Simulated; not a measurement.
# F6CdTi, PBE: a self-consistent calculation at fixed positions

Program: an electronic-structure code (development build), plane waves with its own PAW datasets. The cell is a crystal's, with a point defect. It was generated, and needn't be a real material.

## Input

Lengths are in Å, energies in eV and positions fractional. Keys for the starting density, mixing and convergence are left out.

```yaml
crystal:
  lattice:
    - [5.373131, -0.01488, 0.025889]
    - [-2.699452, 4.599907, -0.001611]
    - [-2.668015, 1.54981, 4.572163]
  atoms:
    - { symbol: F, position: [0.388881, 0.947799, 0.209894] }
    - { symbol: Cd, position: [0.0424, 0.225584, 0.21312] }
    - { symbol: F, position: [0.77745, 0.618407, 0.185837] }
    - { symbol: F, position: [0.6228, 0.04373, 0.781853] }
    - { symbol: F, position: [0.9509, 0.791992, 0.788325] }
    - { symbol: F, position: [0.217455, 0.39587, 0.791452] }
    - { symbol: F, position: [0.994229, 0.998323, 0.009286] }
    - { symbol: Ti, position: [0.504493, 0.493921, 0.508008] }
kpoints:
  mp_grid: { grid: [4, 4, 4], shift: [0.5, 0.5, 0.0] }
magnetization:
  spin_polarized: false
scf:
  occupations: { method: fermi_dirac }
  lower_state_search: "off"
hamiltonian:
  pseudopotentials: { kind: paw }
  xc: pbe
basis:
  ecutwfc: 420
```

## Result

- Free energy: -15593.4223 eV per cell, -1949.1778 eV per atom (its zero depends on the PAW datasets)
- Energy extrapolated to zero smearing: -15593.3096 eV per cell
- Valence electrons: 74
- k-points at the start of the run: 32
- Spin: not polarised

Electrons near each atom are the smooth valence density's integral over a sphere (radii in Å: F 0.96, Cd 1.40, Ti 1.40). The spheres may overlap, only waves up to 11 Å⁻¹ are summed, and the values aren't ionic charges.

| Atom | Electrons |
|---|---|
| F 1 | 6.55 |
| Cd 2 | 18.90 |
| F 3 | 6.54 |
| F 4 | 6.57 |
| F 5 | 6.56 |
| F 6 | 6.55 |
| F 7 | 6.65 |
| Ti 8 | 10.29 |

Long-wave Fourier components of the smooth valence density, as the integral over the cell of the density times exp(-iG·r), in electrons:

| h k l | d, Å | Re | Im |
|---|---|---|---|
| 0 0 1 | 4.581 | 9.28 | -9.29 |
| 1 0 0 | 4.399 | 11.8 | -1.70 |
| 1 -1 -1 | 4.396 | -4.96 | 5.52 |
| 0 1 0 | 4.349 | 3.78 | -9.37 |
| 1 -1 0 | 3.861 | 18.5 | 9.60 |
| 0 1 1 | 3.827 | 4.98 | -2.65 |
| 1 0 -1 | 3.818 | 19.9 | 9.15 |
| 1 0 1 | 2.773 | 12.4 | -7.12 |
| 1 -1 -2 | 2.755 | 9.30 | -5.84 |
| 0 1 -1 | 2.744 | 19.9 | 0.86 |
| 2 -1 -1 | 2.686 | -6.31 | 6.75 |
| 1 -2 -1 | 2.667 | -9.37 | -6.22 |
| 1 1 0 | 2.654 | -3.36 | -6.56 |
| 1 -1 1 | 2.372 | 2.33 | -0.76 |

This state isn't known to be the ground state.
